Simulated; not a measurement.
# Ge2Fe4O8, r2SCAN: a self-consistent calculation at fixed positions

Program: an electronic-structure code (development build), plane waves with its own PAW datasets. The cell is strained, with displaced atoms. It was generated, and needn't be a real material.

## Input

Lengths are in Å, energies in eV and positions fractional. Keys for the starting density, mixing and convergence are left out.

```yaml
crystal:
  lattice:
    - [-0.036596, 4.1502, 4.30615]
    - [4.430129, -0.03882, 4.308374]
    - [4.394276, 4.11657, -0.002966]
  atoms:
    - { symbol: Ge, position: [0.107014, 0.165248, 0.126186] }
    - { symbol: Ge, position: [0.869689, 0.869131, 0.878146] }
    - { symbol: Fe, position: [0.504759, 0.517024, 0.508114] }
    - { symbol: Fe, position: [0.012937, 0.5186, 0.486589] }
    - { symbol: Fe, position: [0.506003, 0.487965, 0.994349] }
    - { symbol: Fe, position: [0.531449, 0.965996, 0.510666] }
    - { symbol: O, position: [0.226357, 0.268718, 0.239791] }
    - { symbol: O, position: [0.224415, 0.761735, 0.733561] }
    - { symbol: O, position: [0.266567, 0.246011, 0.772221] }
    - { symbol: O, position: [0.732837, 0.234039, 0.774802] }
    - { symbol: O, position: [0.764434, 0.245668, 0.255335] }
    - { symbol: O, position: [0.744696, 0.742165, 0.757034] }
    - { symbol: O, position: [0.229901, 0.747583, 0.266327] }
    - { symbol: O, position: [0.734639, 0.746171, 0.247208] }
kpoints:
  mp_grid: { grid: [4, 4, 4], shift: [0.0, 0.5, 0.0] }
magnetization:
  spin_polarized: false
scf:
  occupations: { method: fermi_dirac, width: 0.0359 }
  lower_state_search: "off"
hamiltonian:
  pseudopotentials: { kind: paw }
  xc: r2scan
basis:
  ecutwfc: 500
```

## Result

- Free energy: -31089.6224 eV per cell, -2220.6873 eV per atom (its zero depends on the PAW datasets)
- Energy extrapolated to zero smearing: -31089.6224 eV per cell
- Valence electrons: 140
- k-points at the start of the run: 32
- Spin: not polarised

Electrons near each atom are the smooth valence density's integral over a sphere (radii in Å: Ge 1.40, Fe 1.40, O 0.95). The spheres may overlap, only waves up to 11 Å⁻¹ are summed, and the values aren't ionic charges.

| Atom | Electrons |
|---|---|
| Ge 1 | 14.77 |
| Ge 2 | 14.22 |
| Fe 3 | 15.60 |
| Fe 4 | 15.51 |
| Fe 5 | 15.36 |
| Fe 6 | 15.45 |
| O 7 | 5.82 |
| O 8 | 5.72 |
| O 9 | 5.71 |
| O 10 | 5.70 |
| O 11 | 5.76 |
| O 12 | 5.75 |
| O 13 | 5.64 |
| O 14 | 5.74 |

Long-wave Fourier components of the smooth valence density, as the integral over the cell of the density times exp(-iG·r), in electrons:

| h k l | d, Å | Re | Im |
|---|---|---|---|
| 0 1 0 | 4.987 | -13.8 | 3.49 |
| 1 0 0 | 4.983 | -9.34 | 3.81 |
| 0 0 1 | 4.931 | -9.98 | 0.63 |
| 1 1 1 | 4.926 | 5.86 | 2.16 |
| 0 1 1 | 4.430 | -2.99 | -6.66 |
| 1 1 0 | 4.309 | -2.27 | 2.29 |
| 1 0 1 | 4.152 | 0.16 | -5.34 |
| 1 0 -1 | 3.089 | 18.8 | 5.58 |
| 1 2 1 | 3.088 | -18.4 | 3.55 |
| 1 -1 0 | 3.055 | 19.3 | 6.99 |
| 1 1 2 | 3.004 | -19.2 | 1.23 |
| 0 1 -1 | 2.992 | 18.9 | -11.7 |
| 2 1 1 | 2.988 | -18.9 | -1.66 |
| 0 2 1 | 2.661 | -34.9 | 6.09 |

This state isn't known to be the ground state. Spin polarisation was switched off, and a magnetic state may lie much lower.
